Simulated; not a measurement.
# RbF6MnTl3Y, r2SCAN: a self-consistent calculation at fixed positions

Program: an electronic-structure code (development build), plane waves with its own PAW datasets. The cell is a stack of two films. It was generated, and needn't be a real material.

## Input

Lengths are in Å, energies in eV and positions fractional. Keys for the starting density, mixing and convergence are left out.

```yaml
crystal:
  lattice:
    - [4.948072, 0.123509, -0.022652]
    - [-0.126549, 4.983307, -0.001328]
    - [-0.048761, -0.005333, 10.61733]
  atoms:
    - { symbol: Rb, position: [0.309655, 0.683293, 0.131832] }
    - { symbol: F, position: [0.844831, 0.870682, 0.284632] }
    - { symbol: F, position: [0.629504, 0.27673, 0.237062] }
    - { symbol: F, position: [0.45096, 0.96859, 0.431634] }
    - { symbol: F, position: [0.689579, 0.444104, 0.512718] }
    - { symbol: F, position: [0.072381, 0.136952, 0.034336] }
    - { symbol: F, position: [0.107258, 0.338421, 0.344064] }
    - { symbol: Mn, position: [0.768647, 0.178299, 0.401027] }
    - { symbol: Tl, position: [0.233322, 0.353386, 0.884612] }
    - { symbol: Tl, position: [0.708794, 0.374346, 0.669766] }
    - { symbol: Tl, position: [0.199642, 0.870752, 0.679964] }
    - { symbol: "Y", position: [0.720091, 0.842241, 0.871932] }
kpoints:
  mp_grid: { grid: [4, 4, 2], shift: [0.5, 0.0, 0.5] }
magnetization:
  spin_polarized: false
scf:
  occupations: { method: fermi_dirac }
  lower_state_search: "off"
hamiltonian:
  pseudopotentials: { kind: paw }
  xc: r2scan
total_charge: 2
basis:
  ecutwfc: 500
```

## Result

- Free energy: -50282.5894 eV per cell, -4190.2158 eV per atom (its zero depends on the PAW datasets)
- Energy extrapolated to zero smearing: -50282.3836 eV per cell
- Valence electrons: 114
- k-points at the start of the run: 16
- Spin: not polarised

Electrons near each atom are the smooth valence density's integral over a sphere (radii in Å: Rb 1.40, F 0.96, Mn 1.40, Tl 1.40, Y 1.40). The spheres may overlap, only waves up to 11 Å⁻¹ are summed, and the values aren't ionic charges.

| Atom | Electrons |
|---|---|
| Rb 1 | 7.42 |
| F 2 | 6.58 |
| F 3 | 6.59 |
| F 4 | 6.60 |
| F 5 | 6.97 |
| F 6 | 6.66 |
| F 7 | 6.56 |
| Mn 8 | 14.83 |
| Tl 9 | 11.31 |
| Tl 10 | 11.99 |
| Tl 11 | 11.15 |
| Y 12 | 8.57 |

Long-wave Fourier components of the smooth valence density, as its integral over the cell times exp(-iG·r), in electrons:

| h k l | d, Å | Re | Im |
|---|---|---|---|
| 0 0 1 | 10.617 | -12.3 | -0.89 |
| 0 0 2 | 5.309 | -6.56 | 16.2 |
| 0 1 0 | 4.985 | 5.39 | -19.6 |
| 1 0 0 | 4.949 | 0.79 | 11.3 |
| 0 1 -1 | 4.513 | 6.62 | 15.7 |
| 0 1 1 | 4.511 | -10.6 | 2.60 |
| 1 0 -1 | 4.502 | -1.99 | -20.5 |
| 1 0 1 | 4.470 | 15.2 | -22.9 |
| 1 0 -2 | 3.637 | 7.65 | -5.10 |
| 0 1 -2 | 3.635 | -13.1 | -14.9 |
| 0 1 2 | 3.633 | 14.7 | 1.28 |
| 1 0 2 | 3.604 | -10.7 | 0.36 |
| 0 0 3 | 3.539 | 10.9 | -4.67 |
| 1 -1 0 | 3.513 | -7.77 | 3.13 |

This state isn't known to be the ground state.
